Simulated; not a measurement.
# BaZn2As2, LDA with spin-orbit coupling: a self-consistent calculation at fixed positions

Program: an electronic-structure code (development build), plane waves with its own PAW datasets. The cell is a known structure type with other elements put in, at an estimated volume. It was generated, and needn't be a real material.

## Input

Lengths are in Å, energies in eV and positions fractional. Keys for the starting density, mixing and convergence are left out.

```yaml
crystal:
  lattice:
    - [0.0, 4.464014, 0.0]
    - [4.464014, 0.0, 0.0]
    - [2.232007, 2.232007, -5.270106]
  atoms:
    - { symbol: Ba, position: [0.0, 0.0, 0.0] }
    - { symbol: Zn, position: [0.75, 0.25, 0.5] }
    - { symbol: Zn, position: [0.25, 0.75, 0.5] }
    - { symbol: As, position: [0.3842, 0.3842, 0.2316] }
    - { symbol: As, position: [0.6158, 0.6158, 0.7684] }
kpoints:
  mp_grid: { grid: [5, 5, 4], shift: [0.0, 0.0, 0.0] }
magnetization:
  noncollinear: true
  spin_orbit: true
scf:
  occupations: { method: methfessel_paxton, width: 0.0709 }
hamiltonian:
  pseudopotentials: { kind: paw_fr }
  xc: lda
basis:
  ecutwfc: 420
```

## Result

- Free energy: -21826.8091 eV per cell, -4365.3618 eV per atom (its zero depends on the PAW datasets)
- Energy extrapolated to zero smearing: -21826.8092 eV per cell
- Valence electrons: 64
- k-points at the start of the run: 33
- Spin: spinor wavefunctions, with every site's spin moment under 0.01 μB

Electrons near each atom are the smooth valence density's integral over a sphere (radii in Å: Ba 1.40, Zn 1.40, As 1.40). The spheres may overlap, only waves up to 11 Å⁻¹ are summed, and the values aren't ionic charges.

| Atom | Electrons |
|---|---|
| Ba 1 | 7.37 |
| Zn 2 | 11.28 |
| Zn 3 | 11.28 |
| As 4 | 14.23 |
| As 5 | 14.23 |

Long-wave Fourier components of the smooth valence density, as its integral over the cell times exp(-iG·r), in electrons:

| h k l | d, Å | Re | Im |
|---|---|---|---|
| 0 0 1 | 5.270 | -11.3 | 0.00 |
| 0 1 0 | 4.111 | -12.4 | 0.00 |
| 0 1 1 | 4.111 | -12.4 | 0.00 |
| 1 0 0 | 4.111 | -12.4 | 0.00 |
| 1 0 1 | 4.111 | -12.4 | 0.00 |
| 1 1 1 | 3.156 | 7.20 | 0.00 |
| 1 -1 0 | 3.156 | 7.19 | 0.00 |
| 0 1 2 | 2.761 | 13.8 | 0.00 |
| 0 1 -1 | 2.761 | 13.8 | 0.00 |
| 1 0 2 | 2.761 | 13.8 | 0.00 |
| 1 0 -1 | 2.761 | 13.8 | 0.00 |
| 1 1 0 | 2.708 | 20.8 | 0.00 |
| 1 1 2 | 2.708 | 20.8 | 0.00 |
| 1 -1 1 | 2.708 | 20.8 | 0.00 |

This state isn't known to be the ground state.
